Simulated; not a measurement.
# Rh4Si4Nb4, PBE: a self-consistent calculation at fixed positions

Program: an electronic-structure code (development build), plane waves with its own PAW datasets. The cell is strained, with displaced atoms. It was generated, and needn't be a real material.

## Input

Lengths are in Å, energies in eV and positions fractional. Keys for the starting density, mixing and convergence are left out.

```yaml
crystal:
  lattice:
    - [6.335423, 0.161792, 0.05242]
    - [0.094979, 3.562969, 0.021846]
    - [0.059876, 0.042507, 7.060264]
  atoms:
    - { symbol: Rh, position: [0.129974, 0.280943, 0.563921] }
    - { symbol: Rh, position: [0.351212, 0.751804, 0.062647] }
    - { symbol: Rh, position: [0.642877, 0.245468, 0.94796] }
    - { symbol: Rh, position: [0.854693, 0.747915, 0.443923] }
    - { symbol: Si, position: [0.770918, 0.254835, 0.621881] }
    - { symbol: Si, position: [0.734517, 0.755774, 0.130359] }
    - { symbol: Si, position: [0.267447, 0.235866, 0.869998] }
    - { symbol: Si, position: [0.230466, 0.769931, 0.378453] }
    - { symbol: Nb, position: [0.01689, 0.254849, 0.177685] }
    - { symbol: Nb, position: [0.472956, 0.753055, 0.668407] }
    - { symbol: Nb, position: [0.529846, 0.259041, 0.326967] }
    - { symbol: Nb, position: [0.974447, 0.749061, 0.829318] }
kpoints:
  mp_grid: { grid: [3, 5, 3], shift: [0.5, 0.5, 0.0] }
magnetization:
  spin_polarized: false
scf:
  occupations: { method: fermi_dirac }
  lower_state_search: "off"
hamiltonian:
  pseudopotentials: { kind: paw }
  xc: pbe
basis:
  ecutwfc: 420
```

## Result

- Free energy: -46371.8602 eV per cell, -3864.3217 eV per atom (its zero depends on the PAW datasets)
- Energy extrapolated to zero smearing: -46371.7978 eV per cell
- Valence electrons: 136
- k-points at the start of the run: 23
- Spin: not polarised

Electrons near each atom are the smooth valence density's integral over a sphere (radii in Å: Rh 1.40, Si 1.40, Nb 1.40). The spheres may overlap, only waves up to 11 Å⁻¹ are summed, and the values aren't ionic charges.

| Atom | Electrons |
|---|---|
| Rh 1 | 17.08 |
| Rh 2 | 16.93 |
| Rh 3 | 16.95 |
| Rh 4 | 17.12 |
| Si 5 | 4.64 |
| Si 6 | 4.60 |
| Si 7 | 4.48 |
| Si 8 | 4.48 |
| Nb 9 | 11.60 |
| Nb 10 | 11.57 |
| Nb 11 | 11.60 |
| Nb 12 | 11.59 |

Long-wave Fourier components of the smooth valence density, as the integral over the cell of the density times exp(-iG·r), in electrons:

| h k l | d, Å | Re | Im |
|---|---|---|---|
| 0 0 1 | 7.059 | -0.49 | -0.65 |
| 1 0 0 | 6.328 | 1.48 | 1.40 |
| 1 0 1 | 4.751 | -14.4 | 0.24 |
| 1 0 -1 | 4.674 | -16.2 | -1.79 |
| 0 1 0 | 3.559 | -2.26 | 0.24 |
| 0 0 2 | 3.530 | 17.8 | -1.96 |
| 0 1 1 | 3.193 | -3.12 | -0.75 |
| 1 1 0 | 3.174 | -0.33 | 0.81 |
| 2 0 0 | 3.164 | 13.0 | 0.02 |
| 0 1 -1 | 3.163 | 8.28 | -0.36 |
| 1 0 2 | 3.104 | -21.9 | 1.28 |
| 1 0 -2 | 3.061 | 21.3 | 1.44 |
| 1 -1 0 | 3.035 | -3.29 | 1.64 |
| 1 1 1 | 2.915 | 25.8 | -1.60 |

This state isn't known to be the ground state.
